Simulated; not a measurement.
# Eu2As2O8, r2SCAN +U: a self-consistent calculation at fixed positions

Program: an electronic-structure code (development build), plane waves with its own PAW datasets. The cell matches entry 8103016 of the Crystallography Open Database, at 0.980 times its volume per atom.

## Input

Lengths are in Å, energies in eV and positions fractional. Keys for the starting density, mixing and convergence are left out.

```yaml
crystal:
  lattice:
    - [-3.55640936, 3.55640936, 3.16574412]
    - [3.55640936, -3.55640936, 3.16574412]
    - [3.55640936, 3.55640936, -3.16574412]
  atoms:
    - { symbol: Eu, position: [0.875, 0.125, 0.75] }
    - { symbol: Eu, position: [0.125, 0.875, 0.25] }
    - { symbol: As, position: [0.625, 0.375, 0.25] }
    - { symbol: As, position: [0.375, 0.625, 0.75] }
    - { symbol: O, position: [0.27532, 0.20504, 0.07028] }
    - { symbol: O, position: [0.20504, 0.63476, 0.92972] }
    - { symbol: O, position: [0.63476, 0.20504, 0.42972] }
    - { symbol: O, position: [0.20504, 0.27532, 0.57028] }
    - { symbol: O, position: [0.72468, 0.79496, 0.92972] }
    - { symbol: O, position: [0.79496, 0.72468, 0.42972] }
    - { symbol: O, position: [0.36524, 0.79496, 0.57028] }
    - { symbol: O, position: [0.79496, 0.36524, 0.07028] }
kpoints:
  mp_grid: { grid: [4, 4, 4], shift: [0.0, 0.0, 0.0] }
magnetization:
  spin_polarized: false
scf:
  occupations: { method: fermi_dirac }
hamiltonian:
  pseudopotentials: { kind: paw }
  xc: r2scan
  hubbard:
    projectors: atomic
    sites:
      - { species: Eu, l: f, u_eff: 6.74 }
      - { species: O, l: p, u_eff: 1.3 }
basis:
  ecutwfc: 500
```

## Result

- Free energy: -31829.4688 eV per cell, -2652.4557 eV per atom (its zero depends on the PAW datasets)
- Energy extrapolated to zero smearing: -31829.4688 eV per cell
- Valence electrons: 112
- k-points at the start of the run: 36 (the crystal's symmetry wasn't imposed)
- Spin: not polarised

Electrons near each atom are the smooth valence density's integral over a sphere (radii in Å: Eu 1.40, As 1.40, O 0.95). The spheres may overlap, only waves up to 11 Å⁻¹ are summed, and the values aren't ionic charges.

| Atom | Electrons |
|---|---|
| Eu 1 | 14.59 |
| Eu 2 | 14.59 |
| As 3 | 17.08 |
| As 4 | 17.08 |
| O 5 | 5.88 |
| O 6 | 5.88 |
| O 7 | 5.88 |
| O 8 | 5.88 |
| O 9 | 5.88 |
| O 10 | 5.88 |
| O 11 | 5.88 |
| O 12 | 5.88 |

Eigenvalues of the Hubbard occupation matrices (for one spin):

- Eu 1 4f: 0.01 0.01 0.01 0.01 1.00 1.00 1.00
- Eu 2 4f: 0.01 0.01 0.01 0.01 1.00 1.00 1.00
- O 5 2p: 0.88 0.96 0.96
- O 6 2p: 0.88 0.96 0.96
- O 7 2p: 0.88 0.96 0.96
- O 8 2p: 0.88 0.96 0.96
- O 9 2p: 0.88 0.96 0.96
- O 10 2p: 0.88 0.96 0.96
- O 11 2p: 0.88 0.96 0.96
- O 12 2p: 0.88 0.96 0.96

Long-wave Fourier components of the smooth valence density, as its integral over the cell times exp(-iG·r), in electrons:

| h k l | d, Å | Re | Im |
|---|---|---|---|
| 0 1 0 | 4.729 | -1.88 | 0.00 |
| 0 1 -1 | 4.729 | 1.88 | 0.00 |
| 1 0 0 | 4.729 | -1.88 | 0.00 |
| 1 0 -1 | 4.729 | -1.88 | 0.00 |
| 1 -1 1 | 3.556 | -50.3 | 0.00 |
| 1 -1 -1 | 3.556 | 50.3 | 0.00 |
| 0 1 1 | 2.842 | -10.8 | 0.00 |
| 0 1 -2 | 2.842 | 10.8 | 0.00 |
| 1 0 1 | 2.842 | 10.8 | 0.00 |
| 1 0 -2 | 2.842 | 10.8 | 0.00 |
| 1 -2 0 | 2.842 | 10.8 | 0.00 |
| 1 -2 1 | 2.842 | 10.8 | 0.00 |
| 2 -1 0 | 2.842 | 10.8 | 0.00 |
| 2 -1 -1 | 2.842 | -10.8 | 0.00 |

This state isn't known to be the ground state.
